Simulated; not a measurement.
# Ga4La4, r2SCAN: a self-consistent calculation at fixed positions

Program: an electronic-structure code (development build), plane waves with its own PAW datasets. The cell is a known structure type with other elements put in, at an estimated volume. It was generated, and needn't be a real material.

## Input

Lengths are in Å, energies in eV and positions fractional. Keys for the starting density, mixing and convergence are left out.

```yaml
crystal:
  lattice:
    - [4.625847, 0.0, 0.0]
    - [2.312923, -6.983922, 0.0]
    - [0.0, 0.0, -6.843899]
  atoms:
    - { symbol: Ga, position: [0.40206, 0.19588, 0.44428] }
    - { symbol: Ga, position: [0.59794, 0.80412, 0.94428] }
    - { symbol: Ga, position: [0.59794, 0.80412, 0.55572] }
    - { symbol: Ga, position: [0.40206, 0.19588, 0.05572] }
    - { symbol: La, position: [0.04827, 0.90346, 0.25] }
    - { symbol: La, position: [0.95173, 0.09654, 0.75] }
    - { symbol: La, position: [0.22565, 0.5487, 0.75] }
    - { symbol: La, position: [0.77435, 0.4513, 0.25] }
kpoints:
  mp_grid: { grid: [4, 3, 3], shift: [0.0, 0.0, 0.0] }
magnetization:
  spin_polarized: false
scf:
  occupations: { method: tetrahedron }
  lower_state_search: "off"
hamiltonian:
  pseudopotentials: { kind: paw }
  xc: r2scan
basis:
  ecutwfc: 500
```

## Result

- Free energy: -40225.1712 eV per cell, -5028.1464 eV per atom (its zero depends on the PAW datasets)
- Valence electrons: 96
- k-points at the start of the run: 14
- Spin: not polarised

Electrons near each atom are the smooth valence density's integral over a sphere (radii in Å: Ga 1.40, La 1.40). The spheres may overlap, only waves up to 11 Å⁻¹ are summed, and the values aren't ionic charges.

| Atom | Electrons |
|---|---|
| Ga 1 | 12.10 |
| Ga 2 | 12.10 |
| Ga 3 | 12.10 |
| Ga 4 | 12.10 |
| La 5 | 8.19 |
| La 6 | 8.19 |
| La 7 | 8.19 |
| La 8 | 8.19 |

Long-wave Fourier components of the smooth valence density, as its integral over the cell times exp(-iG·r), in electrons:

| h k l | d, Å | Re | Im |
|---|---|---|---|
| 0 1 0 | 6.984 | 13.8 | 0.00 |
| 0 1 1 | 4.888 | -10.7 | 0.00 |
| 0 1 -1 | 4.888 | 10.7 | 0.00 |
| 1 0 0 | 4.391 | -21.0 | 0.00 |
| 1 1 0 | 4.391 | -21.0 | 0.00 |
| 1 0 1 | 3.696 | -0.50 | 0.00 |
| 1 0 -1 | 3.696 | 0.50 | 0.00 |
| 1 1 1 | 3.696 | 0.50 | 0.00 |
| 1 1 -1 | 3.696 | -0.50 | 0.00 |
| 0 2 0 | 3.492 | -19.4 | 0.00 |
| 0 0 2 | 3.422 | 10.8 | 0.00 |
| 1 -1 0 | 3.282 | 12.2 | 0.00 |
| 1 2 0 | 3.282 | 12.2 | 0.00 |
| 0 2 1 | 3.111 | 4.81 | 0.00 |

This state isn't known to be the ground state.
